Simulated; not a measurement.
# Co2CrRh, HSE06: a self-consistent calculation at fixed positions

Program: an electronic-structure code (development build), plane waves with its own PAW datasets. The cell is a known structure type with other elements put in, then strained and with its atoms displaced. It was generated, and needn't be a real material.

## Input

Lengths are in Å, energies in eV and positions fractional. Keys for the starting density, mixing and convergence are left out.

```yaml
crystal:
  lattice:
    - [0.014891, 2.857269, 2.83528]
    - [2.7237, 0.037267, 2.812904]
    - [2.761576, 2.872769, -0.000608]
  atoms:
    - { symbol: Co, position: [0.25356, 0.259737, 0.243064], spin: 3.0 }
    - { symbol: Co, position: [0.736897, 0.719766, 0.772839], spin: 3.0 }
    - { symbol: Cr, position: [0.981554, 0.026823, 0.005396], spin: 3.0 }
    - { symbol: Rh, position: [0.495054, 0.520835, 0.522738], spin: 1.0 }
kpoints:
  mp_grid: { grid: [6, 6, 6], shift: [0, 0, 0] }
magnetization:
  spin_polarized: true
scf:
  occupations: { method: fermi_dirac }
hamiltonian:
  pseudopotentials: { kind: paw }
  xc: hse06
basis:
  ecutwfc: 420
```

## Result

- Free energy: -20028.1112 eV per cell, -5007.0278 eV per atom (its zero depends on the PAW datasets)
- Energy extrapolated to zero smearing: -20028.0814 eV per cell
- Valence electrons: 65
- k-points at the start of the run: 112
- Spin: collinear
- Total spin moment of the cell: about 7.5 μB

Electrons near each atom are the smooth valence density's integral over a sphere (radii in Å: Co 1.39, Cr 1.40, Rh 1.40). The spheres may overlap, only waves up to 11 Å⁻¹ are summed, and the values aren't ionic charges. The spin moments are the program's own, from other spheres that don't overlap.

| Atom | Electrons | Spin moment, μB |
|---|---|---|
| Co 1 | 17.30 | 2.02 |
| Co 2 | 17.36 | 2.01 |
| Cr 3 | 13.99 | 2.37 |
| Rh 4 | 16.90 | 0.98 |

Long-wave Fourier components of the smooth valence density, as its integral over the cell times exp(-iG·r), in electrons:

| h k l | d, Å | Re | Im |
|---|---|---|---|
| 0 0 1 | 3.255 | 1.07 | 1.18 |
| 1 1 1 | 3.253 | 1.02 | 2.00 |
| 1 0 0 | 3.230 | -2.91 | 0.75 |
| 0 1 0 | 3.196 | -4.76 | -0.39 |
| 1 0 1 | 2.846 | -5.26 | 0.10 |
| 1 1 0 | 2.824 | -4.76 | -3.78 |
| 0 1 1 | 2.735 | -5.85 | -4.81 |
| 2 1 1 | 2.013 | 32.2 | 0.21 |
| 0 1 -1 | 1.997 | 31.6 | 1.32 |
| 1 1 2 | 1.991 | 31.6 | -3.36 |
| 1 0 -1 | 1.973 | 31.4 | 3.57 |
| 1 2 1 | 1.956 | 30.4 | -1.95 |
| 1 -1 0 | 1.954 | 31.1 | 2.18 |
| 2 1 2 | 1.720 | 0.05 | 1.76 |

This state isn't known to be the ground state.
